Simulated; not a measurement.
# Li2PbSiS4, PBE: a self-consistent calculation at fixed positions

Program: an electronic-structure code (development build), plane waves with its own PAW datasets. The cell is strained, with displaced atoms. It was generated, and needn't be a real material.

## Input

Lengths are in Å, energies in eV and positions fractional. Keys for the starting density, mixing and convergence are left out.

```yaml
crystal:
  lattice:
    - [-3.124516, 3.158342, 3.780037]
    - [3.150153, -3.123343, 3.772214]
    - [3.130191, 3.129018, -3.750793]
  atoms:
    - { symbol: Li, position: [0.750268, 0.247801, 0.482273] }
    - { symbol: Li, position: [0.265147, 0.781625, 0.517573] }
    - { symbol: Pb, position: [0.506021, 0.483436, 0.995605] }
    - { symbol: Si, position: [0.003691, 0.013702, 0.008004] }
    - { symbol: S, position: [0.361513, 0.363397, 0.382116] }
    - { symbol: S, position: [0.655031, 0.033294, 0.991855] }
    - { symbol: S, position: [0.967174, 0.97578, 0.60787] }
    - { symbol: S, position: [0.048804, 0.655901, 0.001022] }
kpoints:
  mp_grid: { grid: [4, 4, 4], shift: [0.5, 0.0, 0.5] }
magnetization:
  spin_polarized: false
scf:
  occupations: { method: cold, width: 0.1581 }
  lower_state_search: "off"
hamiltonian:
  pseudopotentials: { kind: paw }
  xc: pbe
basis:
  ecutwfc: 420
```

## Result

- Free energy: -16567.0378 eV per cell, -2070.8797 eV per atom (its zero depends on the PAW datasets)
- Energy extrapolated to zero smearing: -16567.0378 eV per cell
- Valence electrons: 48
- k-points at the start of the run: 32
- Spin: not polarised

Electrons near each atom are the smooth valence density's integral over a sphere (radii in Å: Li 1.40, Pb 1.40, Si 1.40, S 1.32). The spheres may overlap, only waves up to 11 Å⁻¹ are summed, and the values aren't ionic charges.

| Atom | Electrons |
|---|---|
| Li 1 | 3.02 |
| Li 2 | 3.04 |
| Pb 3 | 11.84 |
| Si 4 | 4.29 |
| S 5 | 5.50 |
| S 6 | 5.58 |
| S 7 | 5.47 |
| S 8 | 5.46 |

Long-wave Fourier components of the smooth valence density, as its integral over the cell times exp(-iG·r), in electrons:

| h k l | d, Å | Re | Im |
|---|---|---|---|
| 1 0 0 | 4.854 | -5.17 | 0.20 |
| 0 1 0 | 4.845 | -4.30 | -1.24 |
| 1 0 -1 | 4.813 | -4.94 | 0.37 |
| 0 1 -1 | 4.810 | -4.96 | -1.10 |
| 0 0 1 | 4.447 | 9.73 | 0.16 |
| 1 -1 0 | 4.439 | 9.65 | -0.93 |
| 1 1 -1 | 3.776 | 0.43 | 1.58 |
| 1 -1 1 | 3.144 | 3.77 | -0.87 |
| 1 -1 -1 | 3.140 | 4.05 | -0.76 |
| 1 1 0 | 2.895 | 12.0 | 8.01 |
| 2 0 -1 | 2.879 | 10.1 | -9.09 |
| 0 2 -1 | 2.874 | 10.0 | -7.10 |
| 1 1 -2 | 2.862 | 12.3 | 7.33 |
| 1 0 1 | 2.646 | -6.56 | 4.19 |

This state isn't known to be the ground state.
